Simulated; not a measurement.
# CdIn2Te4, PBE: a self-consistent calculation at fixed positions

Program: an electronic-structure code (development build), plane waves with its own PAW datasets. The cell matches entry 1537379 of the Crystallography Open Database, at 0.993 times its volume per atom.

## Input

Lengths are in Å, energies in eV and positions fractional. Keys for the starting density, mixing and convergence are left out.

```yaml
crystal:
  lattice:
    - [0.0, 6.191049, 0.0]
    - [6.191049, 0.0, 0.0]
    - [3.095525, 3.095525, -6.186559]
  atoms:
    - { symbol: Cd, position: [0.0, 0.0, 0.0] }
    - { symbol: In, position: [0.5, 0.5, 0.0] }
    - { symbol: In, position: [0.75, 0.25, 0.5] }
    - { symbol: Te, position: [0.37, 0.39, 0.74] }
    - { symbol: Te, position: [0.61, 0.11, 0.26] }
    - { symbol: Te, position: [0.89, 0.87, 0.74] }
    - { symbol: Te, position: [0.13, 0.63, 0.26] }
kpoints:
  mp_grid: { grid: [3, 3, 3], shift: [0.0, 0.0, 0.5] }
magnetization:
  spin_polarized: false
scf:
  occupations: { method: fermi_dirac }
  lower_state_search: "off"
hamiltonian:
  pseudopotentials: { kind: paw }
  xc: pbe
basis:
  ecutwfc: 420
```

## Result

- Free energy: -47371.9590 eV per cell, -6767.4227 eV per atom (its zero depends on the PAW datasets)
- Energy extrapolated to zero smearing: -47371.9590 eV per cell
- Valence electrons: 110
- k-points at the start of the run: 6
- Spin: not polarised

Electrons near each atom are the smooth valence density's integral over a sphere (radii in Å: Cd 1.40, In 1.40, Te 1.40). The spheres may overlap, only waves up to 11 Å⁻¹ are summed, and the values aren't ionic charges.

| Atom | Electrons |
|---|---|
| Cd 1 | 18.87 |
| In 2 | 11.57 |
| In 3 | 11.57 |
| Te 4 | 14.21 |
| Te 5 | 14.21 |
| Te 6 | 14.21 |
| Te 7 | 14.21 |

Long-wave Fourier components of the smooth valence density, as its integral over the cell times exp(-iG·r), in electrons:

| h k l | d, Å | Re | Im |
|---|---|---|---|
| 0 0 1 | 6.187 | 14.4 | 0.00 |
| 0 1 0 | 5.537 | 6.77 | -8.20 |
| 0 1 1 | 5.537 | 6.77 | 8.20 |
| 1 0 0 | 5.537 | 6.77 | 8.20 |
| 1 0 1 | 5.537 | 6.77 | -8.20 |
| 1 -1 0 | 4.378 | 16.0 | 0.00 |
| 1 1 1 | 4.378 | 16.0 | 0.00 |
| 1 -1 1 | 3.574 | 32.2 | 42.9 |
| 1 -1 -1 | 3.574 | 32.2 | -42.9 |
| 1 1 0 | 3.574 | 32.2 | 42.9 |
| 1 1 2 | 3.574 | 32.2 | -42.9 |
| 0 1 2 | 3.433 | 6.25 | -9.90 |
| 0 1 -1 | 3.433 | 6.25 | 9.90 |
| 1 0 2 | 3.433 | 6.25 | 9.90 |

This state isn't known to be the ground state.
